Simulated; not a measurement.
# Se4Zr4K4, a composed functional: a self-consistent calculation at fixed positions

Program: an electronic-structure code (development build), plane waves with its own PAW datasets. The cell is a known structure type with other elements put in, at an estimated volume. It was generated, and needn't be a real material.

## Input

Lengths are in Å, energies in eV and positions fractional. Keys for the starting density, mixing and convergence are left out.

```yaml
crystal:
  lattice:
    - [7.940921, 0.0, 0.0]
    - [0.0, 4.744068, 0.0]
    - [0.0, 0.0, 8.520018]
  atoms:
    - { symbol: Se, position: [0.2214, 0.25, 0.3956] }
    - { symbol: Se, position: [0.2786, 0.75, 0.8956] }
    - { symbol: Se, position: [0.7214, 0.25, 0.1044] }
    - { symbol: Se, position: [0.7786, 0.75, 0.6044] }
    - { symbol: Zr, position: [0.353, 0.25, 0.0757] }
    - { symbol: Zr, position: [0.147, 0.75, 0.5757] }
    - { symbol: Zr, position: [0.853, 0.25, 0.4243] }
    - { symbol: Zr, position: [0.647, 0.75, 0.9243] }
    - { symbol: K, position: [0.4867, 0.25, 0.6847] }
    - { symbol: K, position: [0.0133, 0.75, 0.1847] }
    - { symbol: K, position: [0.9867, 0.25, 0.8153] }
    - { symbol: K, position: [0.5133, 0.75, 0.3153] }
kpoints:
  mp_grid: { grid: [3, 4, 2], shift: [0.0, 0.5, 0.0] }
magnetization:
  spin_polarized: false
scf:
  occupations: { method: fermi_dirac }
  lower_state_search: "off"
hamiltonian:
  pseudopotentials: { kind: paw }
  xc: { exchange: r2scan, correlation: pbesol }
basis:
  ecutwfc: 500
```

## Result

- Free energy: -44931.6460 eV per cell, -3744.3038 eV per atom (its zero depends on the PAW datasets)
- Energy extrapolated to zero smearing: -44931.4346 eV per cell
- Valence electrons: 148
- k-points at the start of the run: 8
- Spin: not polarised

Electrons near each atom are the smooth valence density's integral over a sphere (radii in Å: Se 1.40, Zr 1.40, K 1.40). The spheres may overlap, only waves up to 11 Å⁻¹ are summed, and the values aren't ionic charges.

| Atom | Electrons |
|---|---|
| Se 1 | 15.12 |
| Se 2 | 15.12 |
| Se 3 | 15.12 |
| Se 4 | 15.12 |
| Zr 5 | 9.95 |
| Zr 6 | 9.95 |
| Zr 7 | 9.95 |
| Zr 8 | 9.95 |
| K 9 | 7.90 |
| K 10 | 7.90 |
| K 11 | 7.90 |
| K 12 | 7.90 |

Long-wave Fourier components of the smooth valence density, as its integral over the cell times exp(-iG·r), in electrons:

| h k l | d, Å | Re | Im |
|---|---|---|---|
| 1 0 1 | 5.809 | -17.3 | 0.00 |
| 1 0 -1 | 5.809 | -17.3 | 0.00 |
| 0 0 2 | 4.260 | 15.0 | 0.00 |
| 0 1 1 | 4.145 | -22.9 | 0.00 |
| 0 1 -1 | 4.145 | 22.9 | 0.00 |
| 2 0 0 | 3.970 | -31.2 | 0.00 |
| 1 0 2 | 3.754 | 26.7 | 0.00 |
| 1 0 -2 | 3.754 | -26.7 | 0.00 |
| 1 1 1 | 3.674 | 18.6 | 0.00 |
| 1 1 -1 | 3.674 | 18.6 | 0.00 |
| 1 -1 1 | 3.674 | -18.6 | 0.00 |
| 1 -1 -1 | 3.674 | -18.6 | 0.00 |
| 2 0 1 | 3.599 | -1.42 | 0.00 |
| 2 0 -1 | 3.599 | 1.42 | 0.00 |

This state isn't known to be the ground state.
